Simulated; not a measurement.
# CdOF5Be2Rb, PBE: a self-consistent calculation at fixed positions

Program: an electronic-structure code (development build), plane waves with its own PAW datasets. The cell is a stack of two films. It was generated, and needn't be a real material.

## Input

Lengths are in Å, energies in eV and positions fractional. Keys for the starting density, mixing and convergence are left out.

```yaml
crystal:
  lattice:
    - [3.901268, 0.003569, -0.001685]
    - [1.930826, 3.413202, 0.004102]
    - [-0.004496, 0.015068, 10.365952]
  atoms:
    - { symbol: Cd, position: [0.781903, 0.128972, 0.132614] }
    - { symbol: O, position: [0.105573, 0.472279, 0.043911] }
    - { symbol: F, position: [0.584942, 0.448688, 0.885535] }
    - { symbol: F, position: [0.844579, 0.028278, 0.323799] }
    - { symbol: Be, position: [0.961774, 0.71429, 0.407024] }
    - { symbol: F, position: [0.909106, 0.795392, 0.596015] }
    - { symbol: F, position: [0.305764, 0.464063, 0.370935] }
    - { symbol: Be, position: [0.609913, 0.378913, 0.291555] }
    - { symbol: F, position: [0.72068, 0.582965, 0.361444] }
    - { symbol: Rb, position: [0.265969, 0.119079, 0.733781] }
kpoints:
  mp_grid: { grid: [5, 5, 2], shift: [0.5, 0.5, 0.5] }
magnetization:
  spin_polarized: false
scf:
  occupations: { method: fermi_dirac, width: 0.0628 }
  lower_state_search: "off"
hamiltonian:
  pseudopotentials: { kind: paw }
  xc: pbe
basis:
  ecutwfc: 420
```

## Result

- Free energy: -16312.2311 eV per cell, -1631.2231 eV per atom (its zero depends on the PAW datasets)
- Energy extrapolated to zero smearing: -16312.2298 eV per cell
- Valence electrons: 74
- k-points at the start of the run: 25
- Spin: not polarised

Electrons near each atom are the smooth valence density's integral over a sphere (radii in Å: Cd 1.40, O 0.95, F 0.96, Be 1.31, Rb 1.40). The spheres may overlap, only waves up to 11 Å⁻¹ are summed, and the values aren't ionic charges.

| Atom | Electrons |
|---|---|
| Cd 1 | 18.88 |
| O 2 | 5.30 |
| F 3 | 6.60 |
| F 4 | 7.12 |
| Be 5 | 9.10 |
| F 6 | 6.67 |
| F 7 | 7.09 |
| Be 8 | 10.76 |
| F 9 | 7.07 |
| Rb 10 | 7.50 |

Long-wave Fourier components of the smooth valence density, as its integral over the cell times exp(-iG·r), in electrons:

| h k l | d, Å | Re | Im |
|---|---|---|---|
| 0 0 1 | 10.366 | 3.23 | -17.9 |
| 0 0 2 | 5.183 | -6.19 | -1.27 |
| 0 0 3 | 3.455 | 6.89 | -12.0 |
| 0 1 0 | 3.411 | -0.89 | -10.2 |
| 1 0 0 | 3.394 | 6.22 | 18.2 |
| 1 1 0 | 3.380 | 11.7 | 16.1 |
| 0 1 1 | 3.243 | -5.34 | -15.9 |
| 0 1 -1 | 3.238 | 7.47 | -12.3 |
| 1 0 -1 | 3.228 | -17.5 | 8.88 |
| 1 0 1 | 3.223 | 13.3 | -0.16 |
| 1 1 1 | 3.214 | 19.7 | -12.2 |
| 1 1 -1 | 3.212 | -1.79 | 10.6 |
| 0 1 2 | 2.853 | -13.9 | -14.3 |
| 0 1 -2 | 2.846 | -4.39 | 24.8 |

This state isn't known to be the ground state.
